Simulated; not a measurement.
# Ti2Gd2Si2, PBE: a self-consistent calculation at fixed positions

Program: an electronic-structure code (development build), plane waves with its own PAW datasets. The cell is disordered. It was generated, and needn't be a real material.

## Input

Lengths are in Å, energies in eV and positions fractional. Keys for the starting density, mixing and convergence are left out.

```yaml
crystal:
  lattice:
    - [5.997095, -0.349038, 0.191175]
    - [-0.348767, 4.998183, 0.028472]
    - [0.776897, -0.747345, 4.765316]
  atoms:
    - { symbol: Ti, position: [0.690707, 0.381253, 0.507601] }
    - { symbol: Ti, position: [0.238219, 0.097469, 0.644518] }
    - { symbol: Gd, position: [0.994675, 0.615725, 0.962427] }
    - { symbol: Gd, position: [0.513609, 0.903883, 0.042725] }
    - { symbol: Si, position: [0.312154, 0.39529, 0.194363] }
    - { symbol: Si, position: [0.833801, 0.91577, 0.533972] }
kpoints:
  mp_grid: { grid: [3, 4, 4], shift: [0.5, 0.5, 0.0] }
magnetization:
  spin_polarized: false
scf:
  occupations: { method: fermi_dirac }
  lower_state_search: "off"
hamiltonian:
  pseudopotentials: { kind: paw }
  xc: pbe
basis:
  ecutwfc: 420
```

## Result

- Free energy: -24921.0548 eV per cell, -4153.5091 eV per atom (its zero depends on the PAW datasets)
- Energy extrapolated to zero smearing: -24920.2287 eV per cell
- Valence electrons: 68
- k-points at the start of the run: 24
- Spin: not polarised

Electrons near each atom are the smooth valence density's integral over a sphere (radii in Å: Ti 1.40, Gd 1.40, Si 1.40). The spheres may overlap, only waves up to 11 Å⁻¹ are summed, and the values aren't ionic charges.

| Atom | Electrons |
|---|---|
| Ti 1 | 10.68 |
| Ti 2 | 10.73 |
| Gd 3 | 15.94 |
| Gd 4 | 15.98 |
| Si 5 | 3.20 |
| Si 6 | 3.33 |

Long-wave Fourier components of the smooth valence density, as its integral over the cell times exp(-iG·r), in electrons:

| h k l | d, Å | Re | Im |
|---|---|---|---|
| 1 0 0 | 5.862 | -2.62 | 0.95 |
| 0 1 0 | 4.923 | 2.14 | 5.19 |
| 0 0 1 | 4.744 | 10.2 | 5.73 |
| 1 0 1 | 4.068 | 6.24 | 4.03 |
| 1 -1 0 | 3.968 | -13.3 | -13.6 |
| 0 1 -1 | 3.676 | -2.05 | 20.1 |
| 1 1 0 | 3.599 | -17.1 | -5.54 |
| 1 -1 1 | 3.468 | -8.44 | 13.5 |
| 1 0 -1 | 3.397 | -2.71 | -9.78 |
| 0 1 1 | 3.204 | 3.75 | 21.7 |
| 2 0 0 | 2.931 | 7.01 | -5.36 |
| 1 1 1 | 2.884 | -17.6 | 5.76 |
| 1 1 -1 | 2.850 | -22.6 | 9.28 |
| 1 -1 -1 | 2.745 | -22.6 | 5.59 |

This state isn't known to be the ground state.
